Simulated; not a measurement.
# BaGd2CoO5, r2SCAN +U: a self-consistent calculation at fixed positions

Program: an electronic-structure code (development build), plane waves with its own PAW datasets. The cell is strained, with displaced atoms. It was generated, and needn't be a real material.

## Input

Lengths are in Å, energies in eV and positions fractional. Keys for the starting density, mixing and convergence are left out.

```yaml
crystal:
  lattice:
    - [0.023567, 5.87527, 0.00527]
    - [3.808678, 0.015162, -0.014091]
    - [1.937839, 2.939991, -5.794506]
  symmetry: { detect: false, time_reversal: true }
  atoms:
    - { symbol: Ba, position: [0.99074, 0.994911, 0.992172] }
    - { symbol: Gd, position: [0.705132, 0.20182, 0.597943] }
    - { symbol: Gd, position: [0.287688, 0.792801, 0.410435] }
    - { symbol: Co, position: [0.496174, 0.490695, 0.008004] }
    - { symbol: O, position: [0.506686, 0.007952, 0.001302] }
    - { symbol: O, position: [0.117643, 0.37046, 0.281512] }
    - { symbol: O, position: [0.577979, 0.342776, 0.312515] }
    - { symbol: O, position: [0.890039, 0.644047, 0.704824] }
    - { symbol: O, position: [0.41118, 0.634457, 0.699176] }
kpoints:
  mp_grid: { grid: [4, 5, 3], shift: [0.0, 0.5, 0.5] }
magnetization:
  spin_polarized: false
scf:
  occupations: { method: fermi_dirac }
hamiltonian:
  pseudopotentials: { kind: paw }
  xc: r2scan
  hubbard:
    projectors: all-electron-ortho-atomic
    sites:
      - { species: Co, l: d, u: 2.45, j: 0.65 }
      - { species: Gd, l: f, u: 3.92, j: 0.78 }
total_charge: 2
basis:
  ecutwfc: 500
```

## Result

- Free energy: -32649.2278 eV per cell, -3627.6920 eV per atom (its zero depends on the PAW datasets)
- Energy extrapolated to zero smearing: -32649.1165 eV per cell
- Valence electrons: 91
- k-points at the start of the run: 31
- Spin: not polarised

Electrons near each atom are the smooth valence density's integral over a sphere (radii in Å: Ba 1.40, Gd 1.40, Co 1.39, O 0.95). The spheres may overlap, only waves up to 11 Å⁻¹ are summed, and the values aren't ionic charges.

| Atom | Electrons |
|---|---|
| Ba 1 | 7.24 |
| Gd 2 | 15.60 |
| Gd 3 | 15.62 |
| Co 4 | 16.62 |
| O 5 | 5.71 |
| O 6 | 5.58 |
| O 7 | 5.58 |
| O 8 | 5.60 |
| O 9 | 5.57 |

Eigenvalues of the Hubbard occupation matrices (for one spin):

- Gd 2 4f: 0.01 0.01 0.02 0.46 1.00 1.00 1.00
- Gd 3 4f: 0.01 0.01 0.02 0.45 1.00 1.00 1.00
- Co 4 3d: 0.32 0.34 0.97 0.99 0.99

Long-wave Fourier components of the smooth valence density, as its integral over the cell times exp(-iG·r), in electrons:

| h k l | d, Å | Re | Im |
|---|---|---|---|
| 0 0 1 | 5.790 | -3.40 | 0.22 |
| 1 0 0 | 5.243 | -22.5 | -0.44 |
| 1 0 1 | 5.236 | -23.7 | 1.23 |
| 0 1 1 | 3.626 | -7.83 | -0.28 |
| 0 1 0 | 3.610 | -9.71 | -0.90 |
| 1 0 -1 | 3.229 | 5.76 | -0.36 |
| 1 0 2 | 3.223 | 3.60 | 0.99 |
| 1 1 1 | 3.208 | -8.83 | 1.12 |
| 1 -1 0 | 3.184 | -8.77 | -0.55 |
| 2 0 1 | 2.938 | 22.5 | 0.25 |
| 0 0 2 | 2.895 | 12.9 | -1.57 |
| 1 1 2 | 2.812 | 26.4 | 0.48 |
| 1 1 0 | 2.800 | 26.7 | 3.77 |
| 1 -1 -1 | 2.799 | 26.4 | 0.76 |

This state isn't known to be the ground state.
